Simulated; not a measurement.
# S4Gd2K2, PBE +U: a self-consistent calculation at fixed positions

Program: an electronic-structure code (development build), plane waves with its own PAW datasets. The cell matches entry 2105801 of the Crystallography Open Database, at 0.990 times its volume per atom.

## Input

Lengths are in Å, energies in eV and positions fractional. Keys for the starting density, mixing and convergence are left out.

```yaml
crystal:
  lattice:
    - [0.0, 2.34296136, 14.55271759]
    - [4.05813091, 0.0, 0.0]
    - [0.0, -2.34296136, 7.27635879]
  atoms:
    - { symbol: S, position: [0.23501, 0.0, 0.23501] }
    - { symbol: S, position: [0.73501, 0.5, 0.23501] }
    - { symbol: S, position: [0.26499, 0.5, 0.76499] }
    - { symbol: S, position: [0.76499, 0.0, 0.76499] }
    - { symbol: Gd, position: [0.0, 0.5, 0.5] }
    - { symbol: Gd, position: [0.5, 0.0, 0.5] }
    - { symbol: K, position: [0.0, 0.0, 0.0] }
    - { symbol: K, position: [0.5, 0.5, 0.0] }
kpoints:
  mp_grid: { grid: [3, 5, 5], shift: [0.5, 0.0, 0.0] }
magnetization:
  spin_polarized: true
scf:
  occupations: { method: gaussian, width: 0.0388 }
hamiltonian:
  pseudopotentials: { kind: paw }
  xc: pbe
  hubbard:
    projectors: all-electron-ortho-atomic
    sites: [{ species: Gd, l: f, u_eff: 3.92 }]
basis:
  ecutwfc: 420
```

## Result

- Free energy: -25363.0481 eV per cell, -3170.3810 eV per atom (its zero depends on the PAW datasets)
- Energy extrapolated to zero smearing: -25363.0481 eV per cell
- Valence electrons: 78
- k-points at the start of the run: 38 (the crystal's symmetry wasn't imposed)
- Spin: collinear
- Total spin moment of the cell: about 0.0 μB

Electrons near each atom are the smooth valence density's integral over a sphere (radii in Å: S 1.32, Gd 1.40, K 1.40). The spheres may overlap, only waves up to 11 Å⁻¹ are summed, and the values aren't ionic charges. The spin moments are the program's own, from other spheres that don't overlap.

| Atom | Electrons | Spin moment, μB |
|---|---|---|
| S 1 | 5.41 | 0.01 |
| S 2 | 5.41 | -0.01 |
| S 3 | 5.41 | -0.01 |
| S 4 | 5.41 | 0.01 |
| Gd 5 | 15.65 | -6.96 |
| Gd 6 | 15.65 | 6.96 |
| K 7 | 7.86 | 0.00 |
| K 8 | 7.86 | 0.00 |

Long-wave Fourier components of the smooth valence density, as its integral over the cell times exp(-iG·r), in electrons:

| h k l | d, Å | Re | Im |
|---|---|---|---|
| 2 0 1 | 7.276 | -22.1 | 0.00 |
| 4 0 2 | 3.638 | 23.6 | 0.00 |
| 1 1 0 | 3.470 | -10.5 | 0.00 |
| 1 -1 0 | 3.470 | -10.5 | 0.00 |
| 0 0 1 | 3.470 | -10.5 | 0.00 |
| 1 1 1 | 3.345 | 21.1 | 0.00 |
| 1 -1 1 | 3.345 | 21.1 | 0.00 |
| 2 0 0 | 3.345 | 21.1 | 0.00 |
| 3 1 1 | 2.955 | 40.3 | 0.00 |
| 3 -1 1 | 2.955 | 40.3 | 0.00 |
| 2 0 2 | 2.955 | 40.3 | 0.00 |
| 3 1 2 | 2.738 | -5.76 | 0.00 |
| 3 -1 2 | 2.738 | -5.76 | 0.00 |
| 4 0 1 | 2.738 | -5.76 | 0.00 |

This state isn't known to be the ground state.
